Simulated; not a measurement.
# Sb3AgTb2, PBE0: a self-consistent calculation at fixed positions

Program: an electronic-structure code (development build), plane waves with its own PAW datasets. The cell is a known structure type with other elements put in, at an estimated volume. It was generated, and needn't be a real material.

## Input

Lengths are in Å, energies in eV and positions fractional. Keys for the starting density, mixing and convergence are left out.

```yaml
crystal:
  lattice:
    - [4.07884, 0.0, 0.0]
    - [0.0, 4.07884, 0.0]
    - [0.0, 0.0, 8.939312]
  atoms:
    - { symbol: Sb, position: [0.5, 0.5, 0.0] }
    - { symbol: Ag, position: [0.0, 0.0, 0.0] }
    - { symbol: Tb, position: [0.0, 0.5, 0.734] }
    - { symbol: Tb, position: [0.5, 0.0, 0.266] }
    - { symbol: Sb, position: [0.0, 0.5, 0.382] }
    - { symbol: Sb, position: [0.5, 0.0, 0.618] }
kpoints:
  mp_grid: { grid: [3, 3, 1], shift: [0, 0, 0] }
magnetization:
  spin_polarized: false
scf:
  occupations: { method: cold, width: 0.2127 }
hamiltonian:
  pseudopotentials: { kind: paw }
  xc: pbe0
basis:
  ecutwfc: 420
```

## Result

The hybrid ran on the mesh above. Its free energy and density were then corrected to a 5×5×2 mesh, by adding the change that a PBE run showed between the two meshes.

- Free energy: -46933.8907 eV per cell, -7822.3151 eV per atom (its zero depends on the PAW datasets)
- Valence electrons: 102
- Spin: not polarised

Electrons near each atom are the smooth valence density's integral over a sphere (radii in Å: Sb 1.40, Ag 1.40, Tb 1.40). The spheres may overlap, only waves up to 11 Å⁻¹ are summed, and the values aren't ionic charges.

| Atom | Electrons |
|---|---|
| Sb 1 | 13.22 |
| Ag 2 | 18.14 |
| Tb 3 | 16.77 |
| Tb 4 | 16.77 |
| Sb 5 | 13.20 |
| Sb 6 | 13.20 |

Long-wave Fourier components of the smooth valence density, as its integral over the cell times exp(-iG·r), in electrons:

| h k l | d, Å | Re | Im |
|---|---|---|---|
| 0 0 1 | 8.939 | 7.75 | 0.00 |
| 0 0 2 | 4.470 | 0.34 | 0.00 |
| 0 1 0 | 4.079 | 3.94 | 0.01 |
| 1 0 0 | 4.079 | 3.94 | -0.01 |
| 0 1 1 | 3.711 | 3.95 | -12.2 |
| 0 1 -1 | 3.711 | 3.97 | 12.2 |
| 1 0 1 | 3.711 | 3.95 | 12.2 |
| 1 0 -1 | 3.711 | 3.97 | -12.2 |
| 0 1 2 | 3.013 | 3.81 | -13.2 |
| 0 1 -2 | 3.013 | 3.80 | 13.1 |
| 1 0 2 | 3.013 | 3.81 | 13.2 |
| 1 0 -2 | 3.013 | 3.80 | -13.1 |
| 0 0 3 | 2.980 | 39.1 | 0.00 |
| 1 1 0 | 2.884 | -18.4 | 0.00 |

This state isn't known to be the ground state.
